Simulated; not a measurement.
# PaNa3F8, r2SCAN: a self-consistent calculation at fixed positions

Program: an electronic-structure code (development build), plane waves with its own PAW datasets. The cell matches entry 1527191 of the Crystallography Open Database, at 1.003 times its volume per atom.

## Input

Lengths are in Å, energies in eV and positions fractional. Keys for the starting density, mixing and convergence are left out.

```yaml
crystal:
  lattice:
    - [0.0, 5.498718, 0.0]
    - [5.498718, 0.0, 0.0]
    - [2.749359, 2.749359, -5.490709]
  atoms:
    - { symbol: Pa, position: [0.0, 0.0, 0.0] }
    - { symbol: Na, position: [0.75, 0.25, 0.5] }
    - { symbol: Na, position: [0.25, 0.75, 0.5] }
    - { symbol: F, position: [0.3489, 0.3489, 0.7748] }
    - { symbol: F, position: [0.3489, 0.8763, 0.7748] }
    - { symbol: F, position: [0.8763, 0.8763, 0.7748] }
    - { symbol: F, position: [0.8763, 0.3489, 0.7748] }
    - { symbol: F, position: [0.6511, 0.1237, 0.2252] }
    - { symbol: F, position: [0.6511, 0.6511, 0.2252] }
    - { symbol: F, position: [0.1237, 0.6511, 0.2252] }
    - { symbol: F, position: [0.1237, 0.1237, 0.2252] }
    - { symbol: Na, position: [0.5, 0.5, 0.0] }
kpoints:
  mp_grid: { grid: [4, 4, 4], shift: [0.0, 0.0, 0.5] }
magnetization:
  spin_polarized: false
scf:
  occupations: { method: fermi_dirac }
  lower_state_search: "off"
hamiltonian:
  pseudopotentials: { kind: paw }
  xc: r2scan
basis:
  ecutwfc: 500
```

## Result

- Free energy: -24621.4548 eV per cell, -2051.7879 eV per atom (its zero depends on the PAW datasets)
- Energy extrapolated to zero smearing: -24621.4548 eV per cell
- Valence electrons: 96
- k-points at the start of the run: 11
- Spin: not polarised

Electrons near each atom are the smooth valence density's integral over a sphere (radii in Å: Pa 1.40, Na 1.40, F 0.96). The spheres may overlap, only waves up to 11 Å⁻¹ are summed, and the values aren't ionic charges.

| Atom | Electrons |
|---|---|
| Pa 1 | 9.70 |
| Na 2 | 8.25 |
| Na 3 | 8.25 |
| F 4 | 6.75 |
| F 5 | 6.75 |
| F 6 | 6.75 |
| F 7 | 6.75 |
| F 8 | 6.75 |
| F 9 | 6.75 |
| F 10 | 6.75 |
| F 11 | 6.75 |
| Na 12 | 8.33 |

Long-wave Fourier components of the smooth valence density, as its integral over the cell times exp(-iG·r), in electrons:

| h k l | d, Å | Re | Im |
|---|---|---|---|
| 0 0 1 | 5.491 | 9.22 | 0.00 |
| 0 1 0 | 4.917 | 3.86 | 0.00 |
| 0 1 1 | 4.917 | 3.86 | 0.00 |
| 1 0 0 | 4.917 | 3.86 | 0.00 |
| 1 0 1 | 4.917 | 3.86 | 0.00 |
| 1 1 1 | 3.888 | -0.37 | 0.00 |
| 1 -1 0 | 3.888 | -0.37 | 0.00 |
| 1 1 0 | 3.173 | 25.6 | 0.00 |
| 1 1 2 | 3.173 | 25.6 | 0.00 |
| 1 -1 1 | 3.173 | 25.6 | 0.00 |
| 1 -1 -1 | 3.173 | 25.6 | 0.00 |
| 0 1 2 | 3.047 | -4.03 | 0.00 |
| 0 1 -1 | 3.047 | -4.03 | 0.00 |
| 1 0 2 | 3.047 | -4.03 | 0.00 |

This state isn't known to be the ground state.
